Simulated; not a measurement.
# O8Yb2Lu2, r2SCAN: a self-consistent calculation at fixed positions

Program: an electronic-structure code (development build), plane waves with its own PAW datasets. The cell is a known structure type with other elements put in, at an estimated volume. It was generated, and needn't be a real material.

## Input

Lengths are in Å, energies in eV and positions fractional. Keys for the starting density, mixing and convergence are left out.

```yaml
crystal:
  lattice:
    - [5.29038052, 0.0, 0.0]
    - [-0.58923004, 5.44965093, 0.0]
    - [0.0, 0.0, 5.66232941]
  atoms:
    - { symbol: O, position: [0.268, 0.43, 0.451] }
    - { symbol: O, position: [0.732, 0.07, 0.451] }
    - { symbol: O, position: [0.732, 0.57, 0.549] }
    - { symbol: O, position: [0.268, 0.93, 0.549] }
    - { symbol: Yb, position: [0.5, 0.25, 0.7325] }
    - { symbol: Yb, position: [0.5, 0.75, 0.2675] }
    - { symbol: Lu, position: [0.0, 0.25, 0.1956] }
    - { symbol: Lu, position: [0.0, 0.75, 0.8044] }
    - { symbol: O, position: [0.266, 0.014, 0.054] }
    - { symbol: O, position: [0.734, 0.486, 0.054] }
    - { symbol: O, position: [0.734, 0.986, 0.946] }
    - { symbol: O, position: [0.266, 0.514, 0.946] }
kpoints:
  mp_grid: { grid: [4, 4, 3], shift: [0.0, 0.0, 0.0] }
magnetization:
  spin_polarized: false
scf:
  occupations: { method: tetrahedron }
  lower_state_search: standard
hamiltonian:
  pseudopotentials: { kind: paw }
  xc: r2scan
basis:
  ecutwfc: 500
```

## Result

- Free energy: -61657.6265 eV per cell, -5138.1355 eV per atom (its zero depends on the PAW datasets)
- Valence electrons: 146
- k-points at the start of the run: 20
- Spin: not polarised

Electrons near each atom are the smooth valence density's integral over a sphere (radii in Å: O 0.95, Yb 1.40, Lu 1.40). The spheres may overlap, only waves up to 11 Å⁻¹ are summed, and the values aren't ionic charges.

| Atom | Electrons |
|---|---|
| O 1 | 5.59 |
| O 2 | 5.59 |
| O 3 | 5.59 |
| O 4 | 5.59 |
| Yb 5 | 21.97 |
| Yb 6 | 21.97 |
| Lu 7 | 23.07 |
| Lu 8 | 23.07 |
| O 9 | 5.63 |
| O 10 | 5.63 |
| O 11 | 5.63 |
| O 12 | 5.63 |

Long-wave Fourier components of the smooth valence density, as its integral over the cell times exp(-iG·r), in electrons:

| h k l | d, Å | Re | Im |
|---|---|---|---|
| 0 0 1 | 5.662 | 9.87 | 0.00 |
| 1 0 0 | 5.260 | -2.90 | 0.00 |
| 0 1 1 | 3.926 | -3.21 | 0.00 |
| 0 1 -1 | 3.926 | 3.21 | 0.00 |
| 1 0 1 | 3.854 | 17.3 | 0.00 |
| 1 0 -1 | 3.854 | 17.3 | 0.00 |
| 1 -1 1 | 3.270 | 66.4 | 0.00 |
| 1 -1 -1 | 3.270 | -66.4 | 0.00 |
| 1 1 1 | 3.036 | -66.0 | 0.00 |
| 1 1 -1 | 3.036 | 66.0 | 0.00 |
| 0 0 2 | 2.831 | -28.7 | 0.00 |
| 0 2 0 | 2.725 | -35.8 | 0.00 |
| 2 0 0 | 2.630 | 29.6 | 0.00 |
| 1 -2 0 | 2.533 | -13.8 | 0.00 |

This state isn't known to be the ground state.
